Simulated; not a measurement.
# CsZn4Hg3, r2SCAN: a self-consistent calculation at fixed positions

Program: an electronic-structure code (development build), plane waves with its own PAW datasets. The cell is a known structure type with other elements put in, at an estimated volume. It was generated, and needn't be a real material.

## Input

Lengths are in Å, energies in eV and positions fractional. Keys for the starting density, mixing and convergence are left out.

```yaml
crystal:
  lattice:
    - [4.313448, 0.0, 0.0]
    - [0.0, 4.313448, 0.0]
    - [0.0, 0.0, 10.911353]
  atoms:
    - { symbol: Cs, position: [0.0, 0.0, 0.5] }
    - { symbol: Zn, position: [0.0, 0.5, 0.15487] }
    - { symbol: Zn, position: [0.5, 0.0, 0.15487] }
    - { symbol: Zn, position: [0.0, 0.5, 0.84513] }
    - { symbol: Zn, position: [0.5, 0.0, 0.84513] }
    - { symbol: Hg, position: [0.5, 0.5, 0.28373] }
    - { symbol: Hg, position: [0.5, 0.5, 0.71627] }
    - { symbol: Hg, position: [0.0, 0.0, 0.0] }
kpoints:
  mp_grid: { grid: [4, 4, 2], shift: [0.0, 0.0, 0.5] }
magnetization:
  spin_polarized: false
scf:
  occupations: { method: fermi_dirac }
  lower_state_search: "off"
hamiltonian:
  pseudopotentials: { kind: paw }
  xc: r2scan
basis:
  ecutwfc: 500
```

## Result

- Free energy: -60471.2431 eV per cell, -7558.9054 eV per atom (its zero depends on the PAW datasets)
- Energy extrapolated to zero smearing: -60471.1688 eV per cell
- Valence electrons: 117
- k-points at the start of the run: 6
- Spin: not polarised

Electrons near each atom are the smooth valence density's integral over a sphere (radii in Å: Cs 1.40, Zn 1.40, Hg 1.40). The spheres may overlap, only waves up to 11 Å⁻¹ are summed, and the values aren't ionic charges.

| Atom | Electrons |
|---|---|
| Cs 1 | 6.65 |
| Zn 2 | 11.22 |
| Zn 3 | 11.22 |
| Zn 4 | 11.22 |
| Zn 5 | 11.22 |
| Hg 6 | 18.78 |
| Hg 7 | 18.78 |
| Hg 8 | 18.68 |

Long-wave Fourier components of the smooth valence density, as its integral over the cell times exp(-iG·r), in electrons:

| h k l | d, Å | Re | Im |
|---|---|---|---|
| 0 0 1 | 10.911 | 29.1 | 0.00 |
| 0 0 2 | 5.456 | -23.5 | 0.00 |
| 0 1 0 | 4.313 | -10.7 | 0.00 |
| 1 0 0 | 4.313 | -10.7 | 0.00 |
| 0 1 1 | 4.011 | 16.9 | 0.00 |
| 0 1 -1 | 4.011 | 16.9 | 0.00 |
| 1 0 1 | 4.011 | 16.9 | 0.00 |
| 1 0 -1 | 4.011 | 16.9 | 0.00 |
| 0 0 3 | 3.637 | -8.63 | 0.00 |
| 0 1 2 | 3.384 | 42.3 | 0.00 |
| 0 1 -2 | 3.384 | 42.3 | 0.00 |
| 1 0 2 | 3.384 | 42.3 | 0.00 |
| 1 0 -2 | 3.384 | 42.3 | 0.00 |
| 1 1 0 | 3.050 | 7.05 | 0.00 |

This state isn't known to be the ground state.
